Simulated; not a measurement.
# Dy2O2I2, PBE with spin-orbit coupling: a self-consistent calculation at fixed positions

Program: an electronic-structure code (development build), plane waves with its own PAW datasets. The cell is a known structure type with other elements put in, at an estimated volume. It was generated, and needn't be a real material.

## Input

Lengths are in Å, energies in eV and positions fractional. Keys for the starting density, mixing and convergence are left out.

```yaml
crystal:
  lattice:
    - [3.969985, 0.0, 0.0]
    - [0.0, 3.969985, 0.0]
    - [0.0, 0.0, 9.360807]
  atoms:
    - { symbol: Dy, position: [0.0, 0.5, 0.125], spin: 5, spin_axis: [0.0, 0.0, 1.0] }
    - { symbol: Dy, position: [0.5, 0.0, 0.875], spin: 5, spin_axis: [0.0, 0.0, 1.0] }
    - { symbol: O, position: [0.0, 0.0, 0.0] }
    - { symbol: O, position: [0.5, 0.5, 0.0] }
    - { symbol: I, position: [0.0, 0.5, 0.68] }
    - { symbol: I, position: [0.5, 0.0, 0.32] }
kpoints:
  mp_grid: { grid: [5, 5, 2], shift: [0.0, 0.0, 0.0] }
magnetization:
  noncollinear: true
  spin_orbit: true
scf:
  occupations: { method: gaussian, width: 0.0698 }
hamiltonian:
  pseudopotentials: { kind: paw_fr }
  xc: pbe
basis:
  ecutwfc: 420
```

## Result

- Free energy: -37412.0603 eV per cell, -6235.3434 eV per atom (its zero depends on the PAW datasets)
- Energy extrapolated to zero smearing: -37412.0595 eV per cell
- Valence electrons: 86
- k-points at the start of the run: 12
- Spin: spinor wavefunctions
- Total spin moment of the cell: about (0.0, 0.0, 9.8) μB

Electrons near each atom are the smooth valence density's integral over a sphere (radii in Å: Dy 1.40, O 0.95, I 1.40). The spheres may overlap, only waves up to 11 Å⁻¹ are summed, and the values aren't ionic charges. The spin moments are the program's own, under a smooth weight round each atom that overlaps its neighbours', so an atom can show some of a neighbour's spin and they needn't add up to the total.

| Atom | Electrons | Spin moment (x, y, z), μB |
|---|---|---|
| Dy 1 | 17.78 | 0.00, 0.00, 4.61 |
| Dy 2 | 17.78 | 0.00, 0.00, 4.61 |
| O 3 | 5.70 | 0.00, 0.00, 0.19 |
| O 4 | 5.70 | 0.00, 0.00, 0.19 |
| I 5 | 15.14 | 0.00, 0.00, 0.01 |
| I 6 | 15.14 | 0.00, 0.00, 0.01 |

Long-wave Fourier components of the smooth valence density, as its integral over the cell times exp(-iG·r), in electrons:

| h k l | d, Å | Re | Im |
|---|---|---|---|
| 0 0 1 | 9.361 | 24.6 | 0.00 |
| 0 0 2 | 4.680 | -6.17 | 0.00 |
| 0 1 1 | 3.655 | 0.00 | -1.39 |
| 0 1 -1 | 3.655 | 0.00 | 1.39 |
| 1 0 1 | 3.655 | 0.00 | 1.39 |
| 1 0 -1 | 3.655 | 0.00 | -1.39 |
| 0 0 3 | 3.120 | 11.3 | 0.00 |
| 0 1 2 | 3.028 | 0.00 | 41.0 |
| 0 1 -2 | 3.028 | 0.00 | -41.0 |
| 1 0 2 | 3.028 | 0.00 | -41.0 |
| 1 0 -2 | 3.028 | 0.00 | 41.0 |
| 1 1 0 | 2.807 | -34.2 | 0.00 |
| 1 -1 0 | 2.807 | -34.2 | 0.00 |
| 1 1 1 | 2.689 | -0.14 | 0.00 |

This state isn't known to be the ground state. An open f shell has many self-consistent states, and a run often ends in a higher one.
